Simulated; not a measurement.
# Ag4Si4, r2SCAN: a self-consistent calculation at fixed positions

Program: an electronic-structure code (development build), plane waves with its own PAW datasets. The cell is a known structure type with other elements put in, at an estimated volume, with no exact symmetry. It was generated, and needn't be a real material.

## Input

Lengths are in Å, energies in eV and positions fractional. Keys for the starting density, mixing and convergence are left out.

```yaml
crystal:
  lattice:
    - [4.87203907, -0.00175917, 0.13878338]
    - [-0.00175917, 4.927816, 0.09186975]
    - [0.13878338, 0.09186975, 5.00895419]
  atoms:
    - { symbol: Ag, position: [0.160935, 0.166775, 0.09712] }
    - { symbol: Ag, position: [0.361706, 0.833503, 0.603676] }
    - { symbol: Ag, position: [0.582411, 0.336767, 0.845505] }
    - { symbol: Ag, position: [0.804925, 0.630436, 0.317551] }
    - { symbol: Si, position: [0.822767, 0.911034, 0.86091] }
    - { symbol: Si, position: [0.681549, 0.222423, 0.32749] }
    - { symbol: Si, position: [0.321091, 0.651988, 0.163384] }
    - { symbol: Si, position: [0.171607, 0.305776, 0.61768] }
kpoints:
  mp_grid: { grid: [4, 4, 4], shift: [0.0, 0.0, 0.5] }
magnetization:
  spin_polarized: false
scf:
  occupations: { method: fermi_dirac }
  lower_state_search: "off"
hamiltonian:
  pseudopotentials: { kind: paw }
  xc: r2scan
basis:
  ecutwfc: 500
```

## Result

- Free energy: -32964.7159 eV per cell, -4120.5895 eV per atom (its zero depends on the PAW datasets)
- Energy extrapolated to zero smearing: -32964.6660 eV per cell
- Valence electrons: 92
- k-points at the start of the run: 32
- Spin: not polarised

Electrons near each atom are the smooth valence density's integral over a sphere (radii in Å: Ag 1.40, Si 1.40). The spheres may overlap, only waves up to 11 Å⁻¹ are summed, and the values aren't ionic charges.

| Atom | Electrons |
|---|---|
| Ag 1 | 18.53 |
| Ag 2 | 18.35 |
| Ag 3 | 18.57 |
| Ag 4 | 18.55 |
| Si 5 | 3.38 |
| Si 6 | 3.83 |
| Si 7 | 3.51 |
| Si 8 | 3.51 |

Long-wave Fourier components of the smooth valence density, as its integral over the cell times exp(-iG·r), in electrons:

| h k l | d, Å | Re | Im |
|---|---|---|---|
| 0 0 1 | 5.000 | 2.73 | -1.61 |
| 0 1 0 | 4.925 | -2.97 | -3.45 |
| 1 0 0 | 4.866 | -10.2 | -2.77 |
| 1 0 1 | 3.590 | 10.3 | -24.2 |
| 0 1 1 | 3.576 | 5.64 | -23.4 |
| 1 -1 0 | 3.466 | 6.95 | -20.3 |
| 1 1 0 | 3.458 | -1.35 | -21.6 |
| 0 1 -1 | 3.446 | -4.29 | -31.3 |
| 1 0 -1 | 3.393 | -1.53 | 19.3 |
| 1 1 1 | 2.936 | -5.31 | 29.2 |
| 1 -1 1 | 2.867 | 16.5 | -20.3 |
| 1 -1 -1 | 2.830 | 18.7 | 13.3 |
| 1 1 -1 | 2.760 | 11.5 | -16.2 |
| 0 0 2 | 2.500 | -5.01 | -2.43 |

This state isn't known to be the ground state.
